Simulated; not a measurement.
# Ca4Bi4Au2, r2SCAN: a self-consistent calculation at fixed positions

Program: an electronic-structure code (development build), plane waves with its own PAW datasets. The cell is a known structure type with other elements put in, at an estimated volume. It was generated, and needn't be a real material.

## Input

Lengths are in Å, energies in eV and positions fractional. Keys for the starting density, mixing and convergence are left out.

```yaml
crystal:
  lattice:
    - [8.396723, 0.0, 0.0]
    - [0.0, 8.396723, 0.0]
    - [0.0, 0.0, 3.996121]
  atoms:
    - { symbol: Ca, position: [0.1733, 0.6733, 0.5] }
    - { symbol: Ca, position: [0.3267, 0.1733, 0.5] }
    - { symbol: Ca, position: [0.8267, 0.3267, 0.5] }
    - { symbol: Ca, position: [0.6733, 0.8267, 0.5] }
    - { symbol: Bi, position: [0.62284, 0.12284, 0.0] }
    - { symbol: Bi, position: [0.87716, 0.62284, 0.0] }
    - { symbol: Bi, position: [0.37716, 0.87716, 0.0] }
    - { symbol: Bi, position: [0.12284, 0.37716, 0.0] }
    - { symbol: Au, position: [0.0, 0.0, 0.0] }
    - { symbol: Au, position: [0.5, 0.5, 0.0] }
kpoints:
  mp_grid: { grid: [2, 2, 5], shift: [0.0, 0.0, 0.0] }
magnetization:
  spin_polarized: false
scf:
  occupations: { method: fermi_dirac }
  lower_state_search: "off"
hamiltonian:
  pseudopotentials: { kind: paw }
  xc: r2scan
basis:
  ecutwfc: 500
```

## Result

- Free energy: -83263.0318 eV per cell, -8326.3032 eV per atom (its zero depends on the PAW datasets)
- Energy extrapolated to zero smearing: -83262.9843 eV per cell
- Valence electrons: 138
- k-points at the start of the run: 9
- Spin: not polarised

Electrons near each atom are the smooth valence density's integral over a sphere (radii in Å: Ca 1.40, Bi 1.40, Au 1.40). The spheres may overlap, only waves up to 11 Å⁻¹ are summed, and the values aren't ionic charges.

| Atom | Electrons |
|---|---|
| Ca 1 | 8.43 |
| Ca 2 | 8.43 |
| Ca 3 | 8.43 |
| Ca 4 | 8.43 |
| Bi 5 | 13.02 |
| Bi 6 | 13.02 |
| Bi 7 | 13.02 |
| Bi 8 | 13.02 |
| Au 9 | 17.70 |
| Au 10 | 17.70 |

Long-wave Fourier components of the smooth valence density, as its integral over the cell times exp(-iG·r), in electrons:

| h k l | d, Å | Re | Im |
|---|---|---|---|
| 1 1 0 | 5.937 | 0.69 | 0.00 |
| 1 -1 0 | 5.937 | 0.69 | 0.00 |
| 0 2 0 | 4.198 | 14.8 | 0.00 |
| 2 0 0 | 4.198 | 14.8 | 0.00 |
| 0 0 1 | 3.996 | 42.4 | 0.00 |
| 1 2 0 | 3.755 | 8.23 | 0.00 |
| 1 -2 0 | 3.755 | -8.23 | 0.00 |
| 2 1 0 | 3.755 | -8.23 | 0.00 |
| 2 -1 0 | 3.755 | 8.23 | 0.00 |
| 1 1 1 | 3.315 | 12.8 | 0.00 |
| 1 1 -1 | 3.315 | 12.8 | 0.00 |
| 1 -1 1 | 3.315 | 12.8 | 0.00 |
| 1 -1 -1 | 3.315 | 12.8 | 0.00 |
| 2 2 0 | 2.969 | 30.4 | 0.00 |

This state isn't known to be the ground state.
